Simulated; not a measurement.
# MgLi2, PBE: a self-consistent calculation at fixed positions

Program: an electronic-structure code (development build), plane waves with its own PAW datasets. The cell is a known structure type with other elements put in, at an estimated volume. It was generated, and needn't be a real material.

## Input

Lengths are in Å, energies in eV and positions fractional. Keys for the starting density, mixing and convergence are left out.

```yaml
crystal:
  lattice:
    - [3.033109, 0.0, 0.0]
    - [-1.516555, 2.626752, 0.0]
    - [0.0, 0.0, 4.983534]
  atoms:
    - { symbol: Mg, position: [0.0, 0.0, 0.0] }
    - { symbol: Li, position: [0.33333, 0.66667, 0.25] }
    - { symbol: Li, position: [0.66667, 0.33333, 0.75] }
kpoints:
  mp_grid: { grid: [7, 7, 4], shift: [0.0, 0.0, 0.5] }
magnetization:
  spin_polarized: false
scf:
  occupations: { method: fermi_dirac }
  lower_state_search: "off"
hamiltonian:
  pseudopotentials: { kind: paw }
  xc: pbe
basis:
  ecutwfc: 420
```

## Result

- Free energy: -2330.0070 eV per cell, -776.6690 eV per atom (its zero depends on the PAW datasets)
- Energy extrapolated to zero smearing: -2329.9989 eV per cell
- Valence electrons: 16
- k-points at the start of the run: 24
- Spin: not polarised

Electrons near each atom are the smooth valence density's integral over a sphere (radii in Å: Mg 1.40, Li 1.40). The spheres may overlap, only waves up to 11 Å⁻¹ are summed, and the values aren't ionic charges.

| Atom | Electrons |
|---|---|
| Mg 1 | 9.46 |
| Li 2 | 3.16 |
| Li 3 | 3.16 |

Long-wave Fourier components of the smooth valence density, as its integral over the cell times exp(-iG·r), in electrons:

| h k l | d, Å | Re | Im |
|---|---|---|---|
| 0 0 1 | 4.984 | 8.59 | 0.00 |
| 0 1 0 | 2.627 | 4.85 | 0.00 |
| 1 0 0 | 2.627 | 4.85 | 0.00 |
| 1 -1 0 | 2.627 | 4.85 | 0.00 |
| 0 0 2 | 2.492 | 3.24 | 0.00 |
| 0 1 1 | 2.324 | 8.87 | 0.00 |
| 0 1 -1 | 2.324 | 3.48 | 0.00 |
| 1 0 1 | 2.324 | 3.48 | 0.00 |
| 1 0 -1 | 2.324 | 8.87 | 0.00 |
| 1 -1 1 | 2.324 | 8.87 | 0.00 |
| 1 -1 -1 | 2.324 | 3.48 | 0.00 |
| 0 1 2 | 1.808 | 6.74 | 0.00 |
| 0 1 -2 | 1.808 | 6.80 | 0.00 |
| 1 0 2 | 1.808 | 6.80 | 0.00 |

This state isn't known to be the ground state.
